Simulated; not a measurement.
# Bi2Te2S, a composed functional: a self-consistent calculation at fixed positions

Program: an electronic-structure code (development build), plane waves with its own PAW datasets. The cell is strained, with displaced atoms. It was generated, and needn't be a real material.

## Input

Lengths are in Å, energies in eV and positions fractional. Keys for the starting density, mixing and convergence are left out.

```yaml
crystal:
  lattice:
    - [0.01075, -2.129718, 3.572169]
    - [0.915246, -2.002662, -3.605038]
    - [10.270029, -0.062702, -0.007434]
  atoms:
    - { symbol: Bi, position: [0.628365, 0.193981, 0.164987] }
    - { symbol: Bi, position: [0.350056, 0.707737, 0.876599] }
    - { symbol: Te, position: [0.206229, 0.45985, 0.367829] }
    - { symbol: Te, position: [0.836112, 0.575529, 0.634537] }
    - { symbol: S, position: [0.021508, 0.983699, 0.016791] }
kpoints:
  mp_grid: { grid: [5, 5, 2], shift: [0.0, 0.5, 0.0] }
magnetization:
  spin_polarized: false
scf:
  occupations: { method: fermi_dirac }
  lower_state_search: "off"
hamiltonian:
  pseudopotentials: { kind: paw }
  xc: { exchange: slater, correlation: lyp }
basis:
  ecutwfc: 420
```

## Result

- Free energy: -38325.1425 eV per cell, -7665.0285 eV per atom (its zero depends on the PAW datasets)
- Energy extrapolated to zero smearing: -38325.1198 eV per cell
- Valence electrons: 68
- k-points at the start of the run: 26
- Spin: not polarised

Electrons near each atom are the smooth valence density's integral over a sphere (radii in Å: Bi 1.40, Te 1.40, S 1.32). The spheres may overlap, only waves up to 11 Å⁻¹ are summed, and the values aren't ionic charges.

| Atom | Electrons |
|---|---|
| Bi 1 | 12.75 |
| Bi 2 | 12.70 |
| Te 3 | 13.98 |
| Te 4 | 13.90 |
| S 5 | 5.30 |

Long-wave Fourier components of the smooth valence density, as its integral over the cell times exp(-iG·r), in electrons:

| h k l | d, Å | Re | Im |
|---|---|---|---|
| 0 0 1 | 9.930 | 2.33 | -2.65 |
| 0 0 2 | 4.965 | -3.76 | 0.48 |
| 0 1 1 | 3.662 | -2.88 | -3.43 |
| 1 0 0 | 3.594 | -0.12 | -2.38 |
| 1 -1 0 | 3.589 | -12.0 | 2.73 |
| 0 1 0 | 3.561 | -15.8 | 2.76 |
| 1 0 1 | 3.533 | -12.9 | 1.83 |
| 1 -1 -1 | 3.518 | -12.0 | -0.20 |
| 0 1 2 | 3.323 | -4.82 | -2.31 |
| 0 0 3 | 3.310 | 4.82 | 4.70 |
| 1 -1 1 | 3.248 | 2.86 | 4.53 |
| 1 0 -1 | 3.244 | -5.37 | -4.46 |
| 1 0 2 | 3.114 | 33.5 | -6.21 |
| 0 1 -1 | 3.109 | 31.6 | 4.37 |

This state isn't known to be the ground state.
